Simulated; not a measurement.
# La2Br3Ga, r2SCAN: a self-consistent calculation at fixed positions

Program: an electronic-structure code (development build), plane waves with its own PAW datasets. The cell is a crystal's, with a point defect. It was generated, and needn't be a real material.

## Input

Lengths are in Å, energies in eV and positions fractional. Keys for the starting density, mixing and convergence are left out.

```yaml
crystal:
  lattice:
    - [6.108035, 0.008267, 0.007529]
    - [0.008267, 6.090253, 0.012926]
    - [0.007529, 0.012926, 6.082295]
  atoms:
    - { symbol: La, position: [0.491441, 0.509662, 0.972745] }
    - { symbol: La, position: [0.996606, 0.499142, 0.492433] }
    - { symbol: Br, position: [0.495602, 0.012595, 0.975494] }
    - { symbol: Br, position: [0.991699, 0.549557, 0.009284] }
    - { symbol: Br, position: [0.99183, 0.018924, 0.469384] }
    - { symbol: Ga, position: [0.472334, 0.524062, 0.528346] }
kpoints:
  mp_grid: { grid: [3, 3, 3], shift: [0.0, 0.5, 0.0] }
magnetization:
  spin_polarized: false
scf:
  occupations: { method: fermi_dirac }
  lower_state_search: "off"
hamiltonian:
  pseudopotentials: { kind: paw }
  xc: r2scan
basis:
  ecutwfc: 500
```

## Result

- Free energy: -24706.4489 eV per cell, -4117.7415 eV per atom (its zero depends on the PAW datasets)
- Energy extrapolated to zero smearing: -24706.3971 eV per cell
- Valence electrons: 56
- k-points at the start of the run: 14
- Spin: not polarised

Electrons near each atom are the smooth valence density's integral over a sphere (radii in Å: La 1.40, Br 1.40, Ga 1.40). The spheres may overlap, only waves up to 11 Å⁻¹ are summed, and the values aren't ionic charges.

| Atom | Electrons |
|---|---|
| La 1 | 8.19 |
| La 2 | 8.15 |
| Br 3 | 6.09 |
| Br 4 | 6.18 |
| Br 5 | 6.11 |
| Ga 6 | 12.02 |

Long-wave Fourier components of the smooth valence density, as its integral over the cell times exp(-iG·r), in electrons:

| h k l | d, Å | Re | Im |
|---|---|---|---|
| 1 0 0 | 6.108 | -6.03 | -1.89 |
| 0 1 0 | 6.090 | -21.8 | 2.82 |
| 0 0 1 | 6.082 | -6.08 | 2.56 |
| 1 1 0 | 4.319 | 6.46 | 1.15 |
| 1 0 1 | 4.315 | -6.12 | -3.89 |
| 0 1 1 | 4.313 | 6.03 | -2.21 |
| 1 -1 0 | 4.307 | 5.96 | 2.77 |
| 1 0 -1 | 4.305 | -7.03 | 6.35 |
| 0 1 -1 | 4.295 | 6.70 | 3.03 |
| 1 1 1 | 3.529 | -10.7 | 3.09 |
| 1 -1 -1 | 3.517 | -9.38 | -6.51 |
| 1 1 -1 | 3.513 | -10.5 | -0.56 |
| 1 -1 1 | 3.513 | -10.5 | -3.06 |
| 2 0 0 | 3.054 | 25.4 | 4.49 |

This state isn't known to be the ground state.
